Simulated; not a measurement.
# K2Zn2As2, PBE: a self-consistent calculation at fixed positions

Program: an electronic-structure code (development build), plane waves with its own PAW datasets. The cell is disordered. It was generated, and needn't be a real material.

## Input

Lengths are in Å, energies in eV and positions fractional. Keys for the starting density, mixing and convergence are left out.

```yaml
crystal:
  lattice:
    - [6.290212, -0.515277, -0.202862]
    - [-0.172937, 5.896854, -0.211319]
    - [0.102365, -0.4405, 4.826593]
  atoms:
    - { symbol: K, position: [0.105129, 0.591098, 0.0929] }
    - { symbol: K, position: [0.650216, 0.51082, 0.577541] }
    - { symbol: Zn, position: [0.084355, 0.061444, 0.804684] }
    - { symbol: Zn, position: [0.584982, 0.837752, 0.115878] }
    - { symbol: As, position: [0.911232, 0.119189, 0.311369] }
    - { symbol: As, position: [0.313635, 0.099685, 0.34398] }
kpoints:
  mp_grid: { grid: [3, 3, 4], shift: [0.5, 0.0, 0.5] }
magnetization:
  spin_polarized: false
scf:
  occupations: { method: fermi_dirac }
  lower_state_search: "off"
hamiltonian:
  pseudopotentials: { kind: paw }
  xc: pbe
basis:
  ecutwfc: 420
```

## Result

- Free energy: -19425.6161 eV per cell, -3237.6027 eV per atom (its zero depends on the PAW datasets)
- Energy extrapolated to zero smearing: -19425.5659 eV per cell
- Valence electrons: 72
- k-points at the start of the run: 18
- Spin: not polarised

Electrons near each atom are the smooth valence density's integral over a sphere (radii in Å: K 1.40, Zn 1.40, As 1.40). The spheres may overlap, only waves up to 11 Å⁻¹ are summed, and the values aren't ionic charges.

| Atom | Electrons |
|---|---|
| K 1 | 7.88 |
| K 2 | 7.88 |
| Zn 3 | 11.06 |
| Zn 4 | 11.10 |
| As 5 | 14.00 |
| As 6 | 13.95 |

Long-wave Fourier components of the smooth valence density, as the integral over the cell of the density times exp(-iG·r), in electrons:

| h k l | d, Å | Re | Im |
|---|---|---|---|
| 1 0 0 | 6.276 | 7.68 | -3.80 |
| 0 1 0 | 5.819 | 22.6 | -7.33 |
| 0 0 1 | 4.808 | -0.97 | -20.0 |
| 1 -1 0 | 4.524 | 13.5 | 4.02 |
| 1 1 0 | 4.049 | 0.14 | -20.1 |
| 0 1 -1 | 3.964 | 1.86 | 24.9 |
| 1 0 -1 | 3.849 | 2.42 | -5.18 |
| 1 0 1 | 3.784 | 2.75 | 1.64 |
| 0 1 1 | 3.493 | -2.98 | 3.35 |
| 1 -1 1 | 3.448 | 3.07 | 21.2 |
| 1 1 -1 | 3.263 | -9.25 | -3.72 |
| 1 -1 -1 | 3.161 | -16.8 | 3.71 |
| 2 0 0 | 3.138 | 5.32 | -8.15 |
| 1 1 1 | 2.954 | -4.20 | 15.9 |

This state isn't known to be the ground state.
